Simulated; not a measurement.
# Se2Pd2C6, a composed functional: a self-consistent calculation at fixed positions

Program: an electronic-structure code (development build), plane waves with its own PAW datasets. The cell is a known structure type with other elements put in, at an estimated volume. It was generated, and needn't be a real material.

## Input

Lengths are in Å, energies in eV and positions fractional. Keys for the starting density, mixing and convergence are left out.

```yaml
crystal:
  lattice:
    - [3.898357, 0.0, 0.0]
    - [0.0, 6.433432, 0.0]
    - [-0.683656, 0.0, 6.082436]
  atoms:
    - { symbol: Se, position: [0.56076, 0.25, 0.32661] }
    - { symbol: Se, position: [0.43924, 0.75, 0.67339] }
    - { symbol: Pd, position: [0.0, 0.0, 0.0] }
    - { symbol: Pd, position: [0.0, 0.5, 0.0] }
    - { symbol: C, position: [0.2979, 0.0407, 0.2873] }
    - { symbol: C, position: [0.7021, 0.5407, 0.7127] }
    - { symbol: C, position: [0.7021, 0.9593, 0.7127] }
    - { symbol: C, position: [0.2979, 0.4593, 0.2873] }
    - { symbol: C, position: [0.7088, 0.25, 0.0602] }
    - { symbol: C, position: [0.2912, 0.75, 0.9398] }
kpoints:
  mp_grid: { grid: [5, 3, 3], shift: [0.0, 0.0, 0.0] }
magnetization:
  spin_polarized: false
scf:
  occupations: { method: fermi_dirac }
  lower_state_search: "off"
hamiltonian:
  pseudopotentials: { kind: paw }
  xc:
    exchange: { pbe: { weight: 1.0, kappa: 0.607, mu: 0.1586 } }
    correlation: pbe
basis:
  ecutwfc: 420
```

## Result

- Free energy: -26174.2985 eV per cell, -2617.4299 eV per atom (its zero depends on the PAW datasets)
- Energy extrapolated to zero smearing: -26174.1920 eV per cell
- Valence electrons: 92
- k-points at the start of the run: 16
- Spin: not polarised

Electrons near each atom are the smooth valence density's integral over a sphere (radii in Å: Se 1.40, Pd 1.40, C 1.06). The spheres may overlap, only waves up to 11 Å⁻¹ are summed, and the values aren't ionic charges.

| Atom | Electrons |
|---|---|
| Se 1 | 16.46 |
| Se 2 | 16.46 |
| Pd 3 | 17.77 |
| Pd 4 | 17.77 |
| C 5 | 3.80 |
| C 6 | 3.80 |
| C 7 | 3.80 |
| C 8 | 3.80 |
| C 9 | 3.82 |
| C 10 | 3.82 |

Long-wave Fourier components of the smooth valence density, as its integral over the cell times exp(-iG·r), in electrons:

| h k l | d, Å | Re | Im |
|---|---|---|---|
| 0 0 1 | 6.082 | 21.9 | 0.00 |
| 0 1 1 | 4.420 | -28.1 | 0.00 |
| 0 1 -1 | 4.420 | 28.1 | 0.00 |
| 1 0 0 | 3.874 | -0.35 | 0.00 |
| 1 0 -1 | 3.447 | 35.0 | 0.00 |
| 1 1 0 | 3.319 | 11.0 | 0.00 |
| 1 -1 0 | 3.319 | -11.0 | 0.00 |
| 0 2 0 | 3.217 | 5.64 | 0.00 |
| 1 0 1 | 3.114 | 32.8 | 0.00 |
| 0 0 2 | 3.041 | 6.04 | 0.00 |
| 1 1 -1 | 3.038 | -18.1 | 0.00 |
| 1 -1 -1 | 3.038 | 18.1 | 0.00 |
| 0 2 1 | 2.844 | 26.0 | 0.00 |
| 0 2 -1 | 2.844 | 26.0 | 0.00 |

This state isn't known to be the ground state.
